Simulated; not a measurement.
# RbTiF3, a composed functional: a self-consistent calculation at fixed positions

Program: an electronic-structure code (development build), plane waves with its own PAW datasets. The cell is a known structure type with other elements put in, at an estimated volume. It was generated, and needn't be a real material.

## Input

Lengths are in Å, energies in eV and positions fractional. Keys for the starting density, mixing and convergence are left out.

```yaml
crystal:
  lattice:
    - [4.09983696, 0.0, 0.0]
    - [0.0, 4.09983696, 0.0]
    - [0.0, 0.0, 4.4132615]
  atoms:
    - { symbol: Rb, position: [0.0, 0.0, 0.0] }
    - { symbol: Ti, position: [0.5, 0.5, 0.5251] }
    - { symbol: F, position: [0.5, 0.5, 0.9509] }
    - { symbol: F, position: [0.5, 0.0, 0.4742] }
    - { symbol: F, position: [0.0, 0.5, 0.4742] }
kpoints:
  mp_grid: { grid: [3, 3, 3], shift: [0, 0, 0] }
magnetization:
  spin_polarized: false
scf:
  occupations: { method: fermi_dirac }
hamiltonian:
  pseudopotentials: { kind: paw }
  xc:
    exchange: pbe
    correlation: pbe
    exx: { coeff: 0.445, omega: 0.234 }
basis:
  ecutwfc: 420
```

## Result

The hybrid ran on the mesh above. Its free energy and density were then corrected to a 5×5×4 mesh, by adding the change that a PBE run showed between the two meshes.

- Free energy: -8199.9092 eV per cell, -1639.9818 eV per atom (its zero depends on the PAW datasets)
- Valence electrons: 42
- k-points at the start of the run: 6
- Spin: not polarised

Electrons near each atom are the smooth valence density's integral over a sphere (radii in Å: Rb 1.40, Ti 1.40, F 0.96). The spheres may overlap, only waves up to 11 Å⁻¹ are summed, and the values aren't ionic charges.

| Atom | Electrons |
|---|---|
| Rb 1 | 7.48 |
| Ti 2 | 11.40 |
| F 3 | 6.83 |
| F 4 | 6.82 |
| F 5 | 6.82 |

Long-wave Fourier components of the smooth valence density, as its integral over the cell times exp(-iG·r), in electrons:

| h k l | d, Å | Re | Im |
|---|---|---|---|
| 0 0 1 | 4.413 | -9.79 | 1.36 |
| 0 1 0 | 4.100 | -9.32 | 0.00 |
| 1 0 0 | 4.100 | -9.32 | 0.00 |
| 0 1 1 | 3.004 | 6.21 | -2.91 |
| 0 1 -1 | 3.004 | 6.21 | 2.91 |
| 1 0 1 | 3.004 | 6.21 | -2.91 |
| 1 0 -1 | 3.004 | 6.21 | 2.91 |
| 1 1 0 | 2.899 | 5.60 | 0.00 |
| 1 -1 0 | 2.899 | 5.60 | 0.00 |
| 1 1 1 | 2.423 | 11.0 | 4.06 |
| 1 1 -1 | 2.423 | 11.0 | -4.06 |
| 1 -1 1 | 2.423 | 11.0 | 4.06 |
| 1 -1 -1 | 2.423 | 11.0 | -4.06 |
| 0 0 2 | 2.207 | 20.3 | 3.60 |

This state isn't known to be the ground state.
